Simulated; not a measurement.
# C3Br3H3, PBE: a self-consistent calculation at fixed positions

Program: an electronic-structure code (development build), plane waves with its own PAW datasets. The system is an isolated atom, molecule or cluster in a periodic box.

## Input

Lengths are in Å, energies in eV and positions fractional. Keys for the starting density, mixing and convergence are left out.

```yaml
crystal:
  lattice:
    - [11.531711, 0.0, 0.0]
    - [0.0, 11.161581, 0.0]
    - [0.0, 0.0, 12.323286]
  atoms:
    - { symbol: C, position: [0.503780147, 0.477317848, 0.59805065], spin: 0.1667 }
    - { symbol: C, position: [0.498880902, 0.437177246, 0.478573461], spin: 0.1667 }
    - { symbol: C, position: [0.555238703, 0.490598838, 0.403168309], spin: 0.1667 }
    - { symbol: Br, position: [0.639816405, 0.428523328, 0.671966915], spin: 0.1667 }
    - { symbol: H, position: [0.499473409, 0.576177238, 0.602291547] }
    - { symbol: Br, position: [0.356113812, 0.414597434, 0.675735477], spin: 0.1667 }
    - { symbol: H, position: [0.448647395, 0.3586011, 0.462420249] }
    - { symbol: H, position: [0.557882464, 0.453339917, 0.324264523] }
    - { symbol: Br, position: [0.643886188, 0.6413989, 0.427851034], spin: 0.1667 }
kpoints:
  mp_grid: { grid: [1, 1, 1], shift: [0.0, 0.0, 0.0] }
magnetization:
  spin_polarized: true
scf:
  occupations: { method: fermi_dirac }
hamiltonian:
  pseudopotentials: { kind: paw }
  xc: pbe
basis:
  ecutwfc: 420
total_charge: 1
```

## Result

- Free energy: -9142.1901 eV per cell, -1015.7989 eV per atom (its zero depends on the PAW datasets)
- Energy extrapolated to zero smearing: -9142.0810 eV per cell
- Valence electrons: 35
- k-points at the start of the run: 1
- Spin: collinear
- Total spin moment of the cell: about 0.7 μB

Electrons near each atom are the smooth valence density's integral over a sphere (radii in Å: C 1.06, Br 1.40, H 0.66). The spheres may overlap, only waves up to 11 Å⁻¹ are summed, and the values aren't ionic charges. The spin moments are the program's own, from other spheres that don't overlap.

| Atom | Electrons | Spin moment, μB |
|---|---|---|
| C 1 | 4.15 | 0.00 |
| C 2 | 4.69 | 0.02 |
| C 3 | 4.45 | 0.01 |
| Br 4 | 6.10 | 0.06 |
| H 5 | 0.84 | 0.00 |
| Br 6 | 5.92 | 0.10 |
| H 7 | 0.88 | 0.00 |
| H 8 | 0.89 | 0.00 |
| Br 9 | 5.97 | 0.09 |

Long-wave Fourier components of the smooth valence density, as its integral over the cell times exp(-iG·r), in electrons:

| h k l | d, Å | Re | Im |
|---|---|---|---|
| 0 0 1 | 12.323 | -23.8 | 7.72 |
| 1 0 0 | 11.532 | -25.8 | 6.30 |
| 0 1 0 | 11.162 | -28.5 | -3.82 |
| 1 0 1 | 8.420 | 21.3 | -9.79 |
| 1 0 -1 | 8.420 | 15.2 | -0.79 |
| 0 1 1 | 8.273 | 25.8 | -6.04 |
| 0 1 -1 | 8.273 | 12.8 | 7.84 |
| 1 1 0 | 8.020 | 17.4 | -1.23 |
| 1 -1 0 | 8.020 | 25.6 | -7.81 |
| 1 1 1 | 6.722 | -17.6 | 7.39 |
| 1 1 -1 | 6.722 | -6.13 | -2.83 |
| 1 -1 1 | 6.722 | -16.8 | 8.06 |
| 1 -1 -1 | 6.722 | -20.1 | 2.15 |
| 0 0 2 | 6.162 | 3.31 | -3.59 |

This state isn't known to be the ground state.
